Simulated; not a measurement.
# Nb2S2C, r2SCAN with spin-orbit coupling: a self-consistent calculation at fixed positions

Program: an electronic-structure code (development build), plane waves with its own PAW datasets. The cell is strained, with displaced atoms. It was generated, and needn't be a real material.

## Input

Lengths are in Å, energies in eV and positions fractional. Keys for the starting density, mixing and convergence are left out.

```yaml
crystal:
  lattice:
    - [1.653837, 2.891203, -0.007996]
    - [-1.658747, 2.894038, 0.004965]
    - [-0.031967, -1.93295, 8.593224]
  atoms:
    - { symbol: Nb, position: [0.413566, 0.327664, 0.106448], spin: 1, spin_axis: [-0.00363, -0.21945, 0.97562] }
    - { symbol: Nb, position: [0.543212, 0.6038, 0.875314], spin: 1, spin_axis: [-0.00363, -0.21945, 0.97562] }
    - { symbol: S, position: [0.27376, 0.156854, 0.680217] }
    - { symbol: S, position: [0.782716, 0.778497, 0.316918] }
    - { symbol: C, position: [0.046955, 0.952392, 0.991602] }
kpoints:
  mp_grid: { grid: [6, 6, 2], shift: [0.0, 0.0, 0.0] }
magnetization:
  noncollinear: true
  spin_orbit: true
scf:
  occupations: { method: fermi_dirac }
hamiltonian:
  pseudopotentials: { kind: paw_fr }
  xc: r2scan
basis:
  ecutwfc: 500
```

## Result

- Free energy: -11181.8757 eV per cell, -2236.3751 eV per atom (its zero depends on the PAW datasets)
- Energy extrapolated to zero smearing: -11181.8540 eV per cell
- Valence electrons: 42
- k-points at the start of the run: 72
- Spin: spinor wavefunctions, with every site's spin moment under 0.01 μB

Electrons near each atom are the smooth valence density's integral over a sphere (radii in Å: Nb 1.40, S 1.32, C 1.06). The spheres may overlap, only waves up to 11 Å⁻¹ are summed, and the values aren't ionic charges.

| Atom | Electrons |
|---|---|
| Nb 1 | 11.71 |
| Nb 2 | 12.05 |
| S 3 | 5.37 |
| S 4 | 5.24 |
| C 5 | 4.37 |

Long-wave Fourier components of the smooth valence density, as the integral over the cell of the density times exp(-iG·r), in electrons:

| h k l | d, Å | Re | Im |
|---|---|---|---|
| 0 0 1 | 8.592 | 16.8 | 1.16 |
| 0 0 2 | 4.296 | 0.09 | 0.53 |
| 1 1 -1 | 2.875 | -2.68 | -1.68 |
| 0 0 3 | 2.864 | -0.27 | -0.70 |
| 0 1 0 | 2.861 | -4.12 | -0.72 |
| 1 0 0 | 2.853 | -9.35 | -2.34 |
| 1 1 0 | 2.822 | 1.49 | 1.17 |
| 1 0 -1 | 2.808 | -7.45 | -0.40 |
| 0 1 -1 | 2.804 | -2.04 | -0.26 |
| 1 1 -2 | 2.640 | -4.49 | -2.71 |
| 0 1 1 | 2.633 | -6.27 | -1.73 |
| 1 0 1 | 2.616 | -5.12 | -3.27 |
| 1 1 1 | 2.522 | 13.2 | 3.90 |
| 1 0 -2 | 2.517 | 7.32 | -1.16 |

This state isn't known to be the ground state.
